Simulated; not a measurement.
# IOs, HSE06: a self-consistent calculation at fixed positions

Program: an electronic-structure code (development build), plane waves with its own PAW datasets. The cell is a known structure type with other elements put in, at an estimated volume. It was generated, and needn't be a real material.

## Input

Lengths are in Å, energies in eV and positions fractional. Keys for the starting density, mixing and convergence are left out.

```yaml
crystal:
  lattice:
    - [3.745873, 0.0, 0.0]
    - [0.0, 3.745873, 0.0]
    - [0.0, 0.0, 3.745873]
  atoms:
    - { symbol: I, position: [0.0, 0.0, 0.0] }
    - { symbol: Os, position: [0.5, 0.5, 0.5] }
kpoints:
  mp_grid: { grid: [3, 3, 3], shift: [0, 0, 0] }
magnetization:
  spin_polarized: false
scf:
  occupations: { method: fermi_dirac }
hamiltonian:
  pseudopotentials: { kind: paw }
  xc: hse06
basis:
  ecutwfc: 420
```

## Result

The hybrid ran on the mesh above. Its free energy and density were then corrected to a 5×5×5 mesh, by adding the change that a PBE run showed between the two meshes.

- Free energy: -18897.8549 eV per cell, -9448.9275 eV per atom (its zero depends on the PAW datasets)
- Valence electrons: 33
- k-points at the start of the run: 4
- Spin: not polarised

Electrons near each atom are the smooth valence density's integral over a sphere (radii in Å: I 1.40, Os 1.40). The spheres may overlap, only waves up to 11 Å⁻¹ are summed, and the values aren't ionic charges.

| Atom | Electrons |
|---|---|
| I 1 | 14.85 |
| Os 2 | 14.25 |

Long-wave Fourier components of the smooth valence density, as its integral over the cell times exp(-iG·r), in electrons:

| h k l | d, Å | Re | Im |
|---|---|---|---|
| 0 0 1 | 3.746 | 0.84 | 0.00 |
| 0 1 0 | 3.746 | 0.84 | 0.00 |
| 1 0 0 | 3.746 | 0.84 | 0.00 |
| 0 1 1 | 2.649 | 16.8 | 0.00 |
| 0 1 -1 | 2.649 | 16.8 | 0.00 |
| 1 0 1 | 2.649 | 16.8 | 0.00 |
| 1 0 -1 | 2.649 | 16.8 | 0.00 |
| 1 1 0 | 2.649 | 16.8 | 0.00 |
| 1 -1 0 | 2.649 | 16.8 | 0.00 |
| 1 1 1 | 2.163 | 1.27 | 0.00 |
| 1 1 -1 | 2.163 | 1.27 | 0.00 |
| 1 -1 1 | 2.163 | 1.27 | 0.00 |
| 1 -1 -1 | 2.163 | 1.27 | 0.00 |
| 0 0 2 | 1.873 | 10.5 | 0.00 |

This state isn't known to be the ground state.
